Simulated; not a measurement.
# CrCaF6, PBEsol: a self-consistent calculation at fixed positions

Program: an electronic-structure code (development build), plane waves with its own PAW datasets. The cell matches entry 1525280 of the Crystallography Open Database, at 1.039 times its volume per atom.

## Input

Lengths are in Å, energies in eV and positions fractional. Keys for the starting density, mixing and convergence are left out.

```yaml
crystal:
  lattice:
    - [2.70202989, 1.56001716, 4.77784309]
    - [-2.70202989, 1.56001716, 4.77784309]
    - [0.0, -3.12003432, 4.77784309]
  atoms:
    - { symbol: Cr, position: [0.0, 0.0, 0.0] }
    - { symbol: Ca, position: [0.5, 0.5, 0.5] }
    - { symbol: F, position: [0.22, 0.63, 0.925] }
    - { symbol: F, position: [0.925, 0.22, 0.63] }
    - { symbol: F, position: [0.63, 0.925, 0.22] }
    - { symbol: F, position: [0.78, 0.37, 0.075] }
    - { symbol: F, position: [0.075, 0.78, 0.37] }
    - { symbol: F, position: [0.37, 0.075, 0.78] }
kpoints:
  mp_grid: { grid: [4, 4, 4], shift: [0.5, 0.5, 0.5] }
magnetization:
  spin_polarized: false
scf:
  occupations: { method: fermi_dirac, width: 0.0596 }
  lower_state_search: "off"
hamiltonian:
  pseudopotentials: { kind: paw }
  xc: pbesol
basis:
  ecutwfc: 420
```

## Result

- Free energy: -9951.5214 eV per cell, -1243.9402 eV per atom (its zero depends on the PAW datasets)
- Energy extrapolated to zero smearing: -9951.4145 eV per cell
- Valence electrons: 66
- k-points at the start of the run: 12
- Spin: not polarised

Electrons near each atom are the smooth valence density's integral over a sphere (radii in Å: Cr 1.40, Ca 1.40, F 0.96). The spheres may overlap, only waves up to 11 Å⁻¹ are summed, and the values aren't ionic charges.

| Atom | Electrons |
|---|---|
| Cr 1 | 14.09 |
| Ca 2 | 8.43 |
| F 3 | 6.66 |
| F 4 | 6.66 |
| F 5 | 6.66 |
| F 6 | 6.66 |
| F 7 | 6.66 |
| F 8 | 6.66 |

Long-wave Fourier components of the smooth valence density, as its integral over the cell times exp(-iG·r), in electrons:

| h k l | d, Å | Re | Im |
|---|---|---|---|
| 1 1 1 | 4.778 | 9.93 | 0.00 |
| 0 0 1 | 4.449 | 8.83 | 0.00 |
| 1 0 0 | 4.449 | 8.83 | 0.00 |
| 0 1 0 | 4.449 | 8.83 | 0.00 |
| 1 0 1 | 3.918 | 20.3 | 0.00 |
| 0 1 1 | 3.918 | 20.3 | 0.00 |
| 1 1 0 | 3.918 | 20.3 | 0.00 |
| 2 1 1 | 2.845 | 12.7 | 0.00 |
| 1 1 2 | 2.845 | 12.7 | 0.00 |
| 1 2 1 | 2.845 | 12.7 | 0.00 |
| 0 1 -1 | 2.702 | -0.73 | 0.00 |
| 1 0 -1 | 2.702 | -0.73 | 0.00 |
| 1 -1 0 | 2.702 | -0.73 | 0.00 |
| 2 1 2 | 2.445 | 0.19 | 0.00 |

This state isn't known to be the ground state.
